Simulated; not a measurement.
# ZnCd, a composed functional: a self-consistent calculation at fixed positions

Program: an electronic-structure code (development build), plane waves with its own PAW datasets. The cell is a known structure type with other elements put in, then strained and with its atoms displaced. It was generated, and needn't be a real material.

## Input

Lengths are in Å, energies in eV and positions fractional. Keys for the starting density, mixing and convergence are left out.

```yaml
crystal:
  lattice:
    - [3.109356, 0.085116, 0.008841]
    - [0.085116, 3.051413, 0.008756]
    - [0.008841, 0.008756, 3.191684]
  atoms:
    - { symbol: Zn, position: [0.022008, 0.985136, 0.007319] }
    - { symbol: Cd, position: [0.494835, 0.521463, 0.522146] }
kpoints:
  mp_grid: { grid: [6, 6, 6], shift: [0.0, 0.0, 0.0] }
magnetization:
  spin_polarized: false
scf:
  occupations: { method: fermi_dirac, width: 0.0778 }
  lower_state_search: "off"
hamiltonian:
  pseudopotentials: { kind: paw }
  xc: { exchange: { b88: 0.24, slater: 0.76 }, correlation: vwn5 }
basis:
  ecutwfc: 420
```

## Result

- Free energy: -11442.3900 eV per cell, -5721.1950 eV per atom (its zero depends on the PAW datasets)
- Energy extrapolated to zero smearing: -11442.3850 eV per cell
- Valence electrons: 32
- k-points at the start of the run: 112
- Spin: not polarised

Electrons near each atom are the smooth valence density's integral over a sphere (radii in Å: Zn 1.40, Cd 1.40). The spheres may overlap, only waves up to 11 Å⁻¹ are summed, and the values aren't ionic charges.

| Atom | Electrons |
|---|---|
| Zn 1 | 11.55 |
| Cd 2 | 19.06 |

Long-wave Fourier components of the smooth valence density, as its integral over the cell times exp(-iG·r), in electrons:

| h k l | d, Å | Re | Im |
|---|---|---|---|
| 0 0 1 | 3.192 | -5.15 | 1.55 |
| 1 0 0 | 3.106 | -5.23 | -1.65 |
| 0 1 0 | 3.048 | -4.99 | 2.64 |
| 1 1 0 | 2.238 | 17.4 | -1.38 |
| 1 0 1 | 2.232 | 17.2 | -2.38 |
| 1 0 -1 | 2.220 | 17.1 | 1.13 |
| 0 1 1 | 2.210 | 16.8 | -2.46 |
| 0 1 -1 | 2.198 | 17.0 | 1.00 |
| 1 -1 0 | 2.118 | 16.1 | 0.11 |
| 1 1 1 | 1.839 | -2.10 | 1.43 |
| 1 1 -1 | 1.826 | -2.26 | -0.29 |
| 1 -1 -1 | 1.765 | -1.80 | -3.39 |
| 1 -1 1 | 1.764 | -2.28 | -1.78 |
| 0 0 2 | 1.596 | 11.5 | -2.28 |

This state isn't known to be the ground state.
